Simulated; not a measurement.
# Dy4Pb2Pd4, PBE: a self-consistent calculation at fixed positions

Program: an electronic-structure code (development build), plane waves with its own PAW datasets. The cell is strained, with displaced atoms. It was generated, and needn't be a real material.

## Input

Lengths are in Å, energies in eV and positions fractional. Keys for the starting density, mixing and convergence are left out.

```yaml
crystal:
  lattice:
    - [7.627547, 0.016002, 0.009798]
    - [0.016002, 7.7038, 0.00361]
    - [0.004623, 0.001703, 3.608054]
  atoms:
    - { symbol: Dy, position: [0.16243, 0.668581, 0.511] }
    - { symbol: Dy, position: [0.334324, 0.164293, 0.500988] }
    - { symbol: Dy, position: [0.826398, 0.326834, 0.491285] }
    - { symbol: Dy, position: [0.67023, 0.831293, 0.488519] }
    - { symbol: Pb, position: [0.9985, 0.003796, 0.004841] }
    - { symbol: Pb, position: [0.498669, 0.499204, 0.986579] }
    - { symbol: Pd, position: [0.378939, 0.859789, 0.010325] }
    - { symbol: Pd, position: [0.130616, 0.376669, 0.994059] }
    - { symbol: Pd, position: [0.632951, 0.123183, 0.00499] }
    - { symbol: Pd, position: [0.877831, 0.624511, 0.997956] }
kpoints:
  mp_grid: { grid: [3, 3, 5], shift: [0.5, 0.5, 0.0] }
magnetization:
  spin_polarized: false
scf:
  occupations: { method: fermi_dirac }
  lower_state_search: "off"
hamiltonian:
  pseudopotentials: { kind: paw }
  xc: pbe
basis:
  ecutwfc: 420
```

## Result

- Free energy: -94118.6995 eV per cell, -9411.8699 eV per atom (its zero depends on the PAW datasets)
- Energy extrapolated to zero smearing: -94117.1737 eV per cell
- Valence electrons: 180
- k-points at the start of the run: 23
- Spin: not polarised

Electrons near each atom are the smooth valence density's integral over a sphere (radii in Å: Dy 1.40, Pb 1.40, Pd 1.40). The spheres may overlap, only waves up to 11 Å⁻¹ are summed, and the values aren't ionic charges.

| Atom | Electrons |
|---|---|
| Dy 1 | 18.04 |
| Dy 2 | 17.99 |
| Dy 3 | 18.02 |
| Dy 4 | 18.03 |
| Pb 5 | 12.13 |
| Pb 6 | 12.13 |
| Pd 7 | 17.41 |
| Pd 8 | 17.41 |
| Pd 9 | 17.43 |
| Pd 10 | 17.42 |

Long-wave Fourier components of the smooth valence density, as its integral over the cell times exp(-iG·r), in electrons:

| h k l | d, Å | Re | Im |
|---|---|---|---|
| 0 1 0 | 7.704 | -0.34 | 0.95 |
| 1 0 0 | 7.628 | 0.08 | 1.16 |
| 1 1 0 | 5.432 | -23.0 | 1.87 |
| 1 -1 0 | 5.409 | -25.3 | 2.07 |
| 0 2 0 | 3.852 | -14.0 | -1.46 |
| 2 0 0 | 3.814 | -12.8 | -0.23 |
| 0 0 1 | 3.608 | 13.9 | -0.87 |
| 1 2 0 | 3.444 | -3.31 | -1.70 |
| 1 -2 0 | 3.433 | 5.69 | 2.19 |
| 2 1 0 | 3.424 | 3.94 | 3.34 |
| 2 -1 0 | 3.412 | -5.03 | -2.61 |
| 0 1 1 | 3.269 | -1.52 | -1.97 |
| 0 1 -1 | 3.266 | -1.56 | 3.49 |
| 1 0 1 | 3.265 | 2.48 | 0.49 |

This state isn't known to be the ground state.
